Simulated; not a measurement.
# HoGa3, PBE: a self-consistent calculation at fixed positions

Program: an electronic-structure code (development build), plane waves with its own PAW datasets. The cell is a known structure type with other elements put in, then strained and with its atoms displaced. It was generated, and needn't be a real material.

## Input

Lengths are in Å, energies in eV and positions fractional. Keys for the starting density, mixing and convergence are left out.

```yaml
crystal:
  lattice:
    - [4.143581, 0.008017, 0.012748]
    - [0.008017, 4.331011, -0.057927]
    - [0.012748, -0.057927, 4.616812]
  atoms:
    - { symbol: Ho, position: [0.986337, 0.010642, 0.982905] }
    - { symbol: Ga, position: [0.016893, 0.489041, 0.486857] }
    - { symbol: Ga, position: [0.505671, 0.026896, 0.561708] }
    - { symbol: Ga, position: [0.542907, 0.504679, 0.031876] }
kpoints:
  mp_grid: { grid: [4, 4, 4], shift: [0.0, 0.5, 0.0] }
magnetization:
  spin_polarized: false
scf:
  occupations: { method: fermi_dirac, width: 0.0224 }
  lower_state_search: "off"
hamiltonian:
  pseudopotentials: { kind: paw }
  xc: pbe
basis:
  ecutwfc: 420
```

## Result

- Free energy: -22667.2308 eV per cell, -5666.8077 eV per atom (its zero depends on the PAW datasets)
- Energy extrapolated to zero smearing: -22667.1965 eV per cell
- Valence electrons: 60
- k-points at the start of the run: 32
- Spin: not polarised

Electrons near each atom are the smooth valence density's integral over a sphere (radii in Å: Ho 1.40, Ga 1.40). The spheres may overlap, only waves up to 11 Å⁻¹ are summed, and the values aren't ionic charges.

| Atom | Electrons |
|---|---|
| Ho 1 | 19.04 |
| Ga 2 | 11.86 |
| Ga 3 | 11.92 |
| Ga 4 | 11.93 |

Long-wave Fourier components of the smooth valence density, as its integral over the cell times exp(-iG·r), in electrons:

| h k l | d, Å | Re | Im |
|---|---|---|---|
| 0 0 1 | 4.616 | 6.67 | 2.91 |
| 0 1 0 | 4.330 | 5.75 | -3.33 |
| 1 0 0 | 4.144 | 6.01 | 3.49 |
| 0 1 -1 | 3.200 | 4.88 | -6.26 |
| 0 1 1 | 3.118 | 6.15 | 9.00 |
| 1 0 1 | 3.092 | 4.50 | 3.29 |
| 1 0 -1 | 3.074 | 4.18 | 5.26 |
| 1 1 0 | 2.999 | 4.23 | -0.24 |
| 1 -1 0 | 2.988 | 4.22 | 0.29 |
| 1 -1 1 | 2.534 | 34.9 | -3.26 |
| 1 1 -1 | 2.531 | 36.1 | -1.35 |
| 1 1 1 | 2.499 | 33.6 | -6.57 |
| 1 -1 -1 | 2.483 | 34.5 | 2.16 |
| 0 0 2 | 2.308 | 30.9 | -4.79 |

This state isn't known to be the ground state.
